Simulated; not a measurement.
# Tl2Gd2Ca2, PBE: a self-consistent calculation at fixed positions

Program: an electronic-structure code (development build), plane waves with its own PAW datasets. The cell is a known structure type with other elements put in, then strained and with its atoms displaced. It was generated, and needn't be a real material.

## Input

Lengths are in Å, energies in eV and positions fractional. Keys for the starting density, mixing and convergence are left out.

```yaml
crystal:
  lattice:
    - [4.381015, -0.040462, 0.095283]
    - [-0.040462, 4.366026, -0.143915]
    - [0.201603, -0.304501, 9.100494]
  atoms:
    - { symbol: Tl, position: [0.98072, 0.001616, 0.001512] }
    - { symbol: Tl, position: [0.499946, 0.51013, 0.999914] }
    - { symbol: Gd, position: [0.010852, 0.510844, 0.284942] }
    - { symbol: Gd, position: [0.498677, 0.016716, 0.714921] }
    - { symbol: Ca, position: [0.009215, 0.516218, 0.626086] }
    - { symbol: Ca, position: [0.496627, 0.989165, 0.367127] }
kpoints:
  mp_grid: { grid: [4, 4, 2], shift: [0.5, 0.0, 0.0] }
magnetization:
  spin_polarized: false
scf:
  occupations: { method: fermi_dirac }
  lower_state_search: "off"
hamiltonian:
  pseudopotentials: { kind: paw }
  xc: pbe
basis:
  ecutwfc: 420
```

## Result

- Free energy: -45171.1178 eV per cell, -7528.5196 eV per atom (its zero depends on the PAW datasets)
- Energy extrapolated to zero smearing: -45170.2169 eV per cell
- Valence electrons: 82
- k-points at the start of the run: 16
- Spin: not polarised

Electrons near each atom are the smooth valence density's integral over a sphere (radii in Å: Tl 1.40, Gd 1.40, Ca 1.40). The spheres may overlap, only waves up to 11 Å⁻¹ are summed, and the values aren't ionic charges.

| Atom | Electrons |
|---|---|
| Tl 1 | 11.36 |
| Tl 2 | 11.36 |
| Gd 3 | 15.94 |
| Gd 4 | 15.92 |
| Ca 5 | 8.56 |
| Ca 6 | 8.56 |

Long-wave Fourier components of the smooth valence density, as its integral over the cell times exp(-iG·r), in electrons:

| h k l | d, Å | Re | Im |
|---|---|---|---|
| 0 0 1 | 9.079 | 4.10 | -0.38 |
| 0 0 2 | 4.540 | -6.37 | -0.22 |
| 1 0 0 | 4.377 | -0.11 | -0.46 |
| 0 1 0 | 4.358 | 0.00 | 1.26 |
| 0 1 -1 | 4.034 | -1.82 | -15.3 |
| 1 0 1 | 4.011 | -0.83 | -13.6 |
| 1 0 -1 | 3.878 | 0.31 | 16.6 |
| 0 1 1 | 3.832 | 2.18 | 14.4 |
| 0 1 -2 | 3.253 | 0.17 | -1.40 |
| 1 0 2 | 3.221 | 0.54 | -0.73 |
| 1 -1 0 | 3.114 | -18.5 | 0.20 |
| 1 0 -2 | 3.086 | 0.38 | 3.91 |
| 1 1 0 | 3.064 | -18.1 | 3.22 |
| 0 1 2 | 3.046 | -1.02 | 2.65 |

This state isn't known to be the ground state.
